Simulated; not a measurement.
# Pb4Br8, a composed functional: a self-consistent calculation at fixed positions

Program: an electronic-structure code (development build), plane waves with its own PAW datasets. The cell matches entry 9009196 of the Crystallography Open Database, at 1.004 times its volume per atom.

## Input

Lengths are in Å, energies in eV and positions fractional. Keys for the starting density, mixing and convergence are left out.

```yaml
crystal:
  lattice:
    - [9.47786334, 0.0, 0.0]
    - [0.0, 8.07811128, 0.0]
    - [0.0, 0.0, 4.77297428]
  atoms:
    - { symbol: Pb, position: [0.087, 0.265, 0.25] }
    - { symbol: Pb, position: [0.913, 0.735, 0.75] }
    - { symbol: Pb, position: [0.587, 0.235, 0.75] }
    - { symbol: Pb, position: [0.413, 0.765, 0.25] }
    - { symbol: Br, position: [0.07, 0.86, 0.25] }
    - { symbol: Br, position: [0.93, 0.14, 0.75] }
    - { symbol: Br, position: [0.57, 0.64, 0.75] }
    - { symbol: Br, position: [0.43, 0.36, 0.25] }
    - { symbol: Br, position: [0.83, 0.48, 0.25] }
    - { symbol: Br, position: [0.17, 0.52, 0.75] }
    - { symbol: Br, position: [0.33, 0.02, 0.75] }
    - { symbol: Br, position: [0.67, 0.98, 0.25] }
kpoints:
  mp_grid: { grid: [2, 3, 4], shift: [0.0, 0.0, 0.0] }
magnetization:
  spin_polarized: false
scf:
  occupations: { method: fermi_dirac }
  lower_state_search: "off"
hamiltonian:
  pseudopotentials: { kind: paw }
  xc:
    exchange: { pbe: { weight: 1.0, kappa: 1.159, mu: 0.1151 } }
    correlation: pbesol
basis:
  ecutwfc: 420
```

## Result

- Free energy: -68843.0132 eV per cell, -5736.9178 eV per atom (its zero depends on the PAW datasets)
- Energy extrapolated to zero smearing: -68843.0132 eV per cell
- Valence electrons: 112
- k-points at the start of the run: 12
- Spin: not polarised

Electrons near each atom are the smooth valence density's integral over a sphere (radii in Å: Pb 1.40, Br 1.40). The spheres may overlap, only waves up to 11 Å⁻¹ are summed, and the values aren't ionic charges.

| Atom | Electrons |
|---|---|
| Pb 1 | 11.76 |
| Pb 2 | 11.76 |
| Pb 3 | 11.76 |
| Pb 4 | 11.76 |
| Br 5 | 6.05 |
| Br 6 | 6.05 |
| Br 7 | 6.05 |
| Br 8 | 6.05 |
| Br 9 | 6.02 |
| Br 10 | 6.02 |
| Br 11 | 6.02 |
| Br 12 | 6.02 |

Long-wave Fourier components of the smooth valence density, as its integral over the cell times exp(-iG·r), in electrons:

| h k l | d, Å | Re | Im |
|---|---|---|---|
| 1 1 0 | 6.148 | -1.51 | 0.00 |
| 1 -1 0 | 6.148 | -1.51 | 0.00 |
| 2 0 0 | 4.739 | 21.1 | 0.00 |
| 1 0 1 | 4.263 | -12.1 | 0.00 |
| 1 0 -1 | 4.263 | 12.1 | 0.00 |
| 2 1 0 | 4.088 | -21.4 | 0.00 |
| 2 -1 0 | 4.088 | 21.4 | 0.00 |
| 0 2 0 | 4.039 | -23.6 | 0.00 |
| 1 1 1 | 3.770 | -20.3 | 0.00 |
| 1 1 -1 | 3.770 | 20.3 | 0.00 |
| 1 -1 1 | 3.770 | 20.3 | 0.00 |
| 1 -1 -1 | 3.770 | -20.3 | 0.00 |
| 1 2 0 | 3.716 | 6.61 | 0.00 |
| 1 -2 0 | 3.716 | -6.61 | 0.00 |

This state isn't known to be the ground state.
